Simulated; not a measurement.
# Na2Cu2, PBE: a self-consistent calculation at fixed positions

Program: an electronic-structure code (development build), plane waves with its own PAW datasets. The cell is a known structure type with other elements put in, at an estimated volume. It was generated, and needn't be a real material.

## Input

Lengths are in Å, energies in eV and positions fractional. Keys for the starting density, mixing and convergence are left out.

```yaml
crystal:
  lattice:
    - [0.0, 2.604492, 2.604492]
    - [5.208984, 0.0, 5.208984]
    - [2.604492, 2.604492, 0.0]
  atoms:
    - { symbol: Na, position: [0.0, 0.0, 0.0] }
    - { symbol: Na, position: [0.0, 0.5, 0.0] }
    - { symbol: Cu, position: [0.5, 0.25, 0.5] }
    - { symbol: Cu, position: [0.5, 0.75, 0.5] }
kpoints:
  mp_grid: { grid: [6, 3, 6], shift: [0.0, 0.0, 0.0] }
magnetization:
  spin_polarized: true
  magnetic_field: -2.12
scf:
  occupations: { method: fermi_dirac }
hamiltonian:
  pseudopotentials: { kind: paw }
  xc: pbe
basis:
  ecutwfc: 420
```

## Result

- Free energy: -16220.0448 eV per cell, -4055.0112 eV per atom (its zero depends on the PAW datasets)
- Energy extrapolated to zero smearing: -16220.0308 eV per cell
- Valence electrons: 56
- k-points at the start of the run: 16
- Spin: collinear, with every site's spin moment under 0.01 μB

Electrons near each atom are the smooth valence density's integral over a sphere (radii in Å: Na 1.40, Cu 1.40). The spheres may overlap, only waves up to 11 Å⁻¹ are summed, and the values aren't ionic charges.

| Atom | Electrons |
|---|---|
| Na 1 | 8.49 |
| Na 2 | 8.49 |
| Cu 3 | 18.34 |
| Cu 4 | 18.34 |

Long-wave Fourier components of the smooth valence density, as its integral over the cell times exp(-iG·r), in electrons:

| h k l | d, Å | Re | Im |
|---|---|---|---|
| 0 0 1 | 3.007 | -15.9 | 0.00 |
| 0 2 0 | 3.007 | -15.9 | 0.00 |
| 1 0 0 | 3.007 | -15.9 | 0.00 |
| 1 2 1 | 3.007 | -15.9 | 0.00 |
| 0 2 1 | 2.604 | 39.6 | 0.00 |
| 1 0 1 | 2.604 | 39.6 | 0.00 |
| 1 2 0 | 2.604 | 39.6 | 0.00 |
| 0 2 -1 | 1.842 | 31.3 | 0.00 |
| 1 0 -1 | 1.842 | 31.3 | 0.00 |
| 1 2 2 | 1.842 | 31.3 | 0.00 |
| 1 -2 0 | 1.842 | 31.3 | 0.00 |
| 1 4 1 | 1.842 | 31.3 | 0.00 |
| 2 2 1 | 1.842 | 31.3 | 0.00 |
| 0 2 2 | 1.571 | -9.77 | 0.00 |

This state isn't known to be the ground state.
